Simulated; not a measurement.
# Sr2FeAg4, PBE with spin-orbit coupling: a self-consistent calculation at fixed positions

Program: an electronic-structure code (development build), plane waves with its own PAW datasets. The cell is a known structure type with other elements put in, at an estimated volume. It was generated, and needn't be a real material.

## Input

Lengths are in Å, energies in eV and positions fractional. Keys for the starting density, mixing and convergence are left out.

```yaml
crystal:
  lattice:
    - [0.0, 4.29991598, 0.0]
    - [4.29991598, 0.0, 0.0]
    - [2.1499575, 2.1499575, -7.05470546]
  atoms:
    - { symbol: Sr, position: [0.3538, 0.3538, 0.2924] }
    - { symbol: Sr, position: [0.6462, 0.6462, 0.7076] }
    - { symbol: Fe, position: [0.0, 0.0, 0.0], spin: 4, spin_axis: [0.27987, 0.27987, -0.91834] }
    - { symbol: Ag, position: [0.5, 0.0, 0.0] }
    - { symbol: Ag, position: [0.0, 0.5, 0.0] }
    - { symbol: Ag, position: [0.163, 0.163, 0.674] }
    - { symbol: Ag, position: [0.837, 0.837, 0.326] }
kpoints:
  mp_grid: { grid: [5, 5, 3], shift: [0.5, 0.5, 0.5] }
magnetization:
  noncollinear: true
  spin_orbit: true
scf:
  occupations: { method: fermi_dirac, width: 0.1424 }
hamiltonian:
  pseudopotentials: { kind: paw_fr }
  xc: pbe
basis:
  ecutwfc: 420
```

## Result

- Free energy: -41934.9093 eV per cell, -5990.7013 eV per atom (its zero depends on the PAW datasets)
- Energy extrapolated to zero smearing: -41934.7735 eV per cell
- Valence electrons: 112
- k-points at the start of the run: 24
- Spin: spinor wavefunctions
- Total spin moment of the cell: about (0.3, 0.3, -2.3) μB

Electrons near each atom are the smooth valence density's integral over a sphere (radii in Å: Sr 1.40, Fe 1.40, Ag 1.40). The spheres may overlap, only waves up to 11 Å⁻¹ are summed, and the values aren't ionic charges. The spin moments are the program's own, under a smooth weight round each atom that overlaps its neighbours', so an atom can show some of a neighbour's spin and they needn't add up to the total.

| Atom | Electrons | Spin moment (x, y, z), μB |
|---|---|---|
| Sr 1 | 8.27 | 0.00, 0.00, 0.01 |
| Sr 2 | 8.27 | 0.00, 0.00, 0.01 |
| Fe 3 | 17.33 | 0.23, 0.23, -2.01 |
| Ag 4 | 18.73 | 0.02, 0.02, -0.15 |
| Ag 5 | 18.73 | 0.02, 0.02, -0.15 |
| Ag 6 | 18.33 | 0.01, 0.01, -0.05 |
| Ag 7 | 18.33 | 0.01, 0.01, -0.05 |

Long-wave Fourier components of the smooth valence density, as its integral over the cell times exp(-iG·r), in electrons:

| h k l | d, Å | Re | Im |
|---|---|---|---|
| 0 0 1 | 7.055 | 29.5 | 0.00 |
| 0 1 0 | 4.113 | 21.3 | 0.00 |
| 1 0 0 | 4.113 | 21.3 | 0.00 |
| 0 1 1 | 4.113 | 21.3 | 0.00 |
| 1 0 1 | 4.113 | 21.3 | 0.00 |
| 0 0 2 | 3.527 | 14.8 | 0.00 |
| 0 1 -1 | 3.174 | -5.22 | 0.00 |
| 1 0 -1 | 3.174 | -5.22 | 0.00 |
| 0 1 2 | 3.174 | -5.22 | 0.00 |
| 1 0 2 | 3.174 | -5.22 | 0.00 |
| 1 -1 0 | 3.041 | 21.0 | 0.00 |
| 1 1 1 | 3.041 | 21.0 | 0.00 |
| 1 1 0 | 2.792 | -26.0 | 0.00 |
| 1 -1 1 | 2.792 | -26.0 | 0.00 |

This state isn't known to be the ground state.
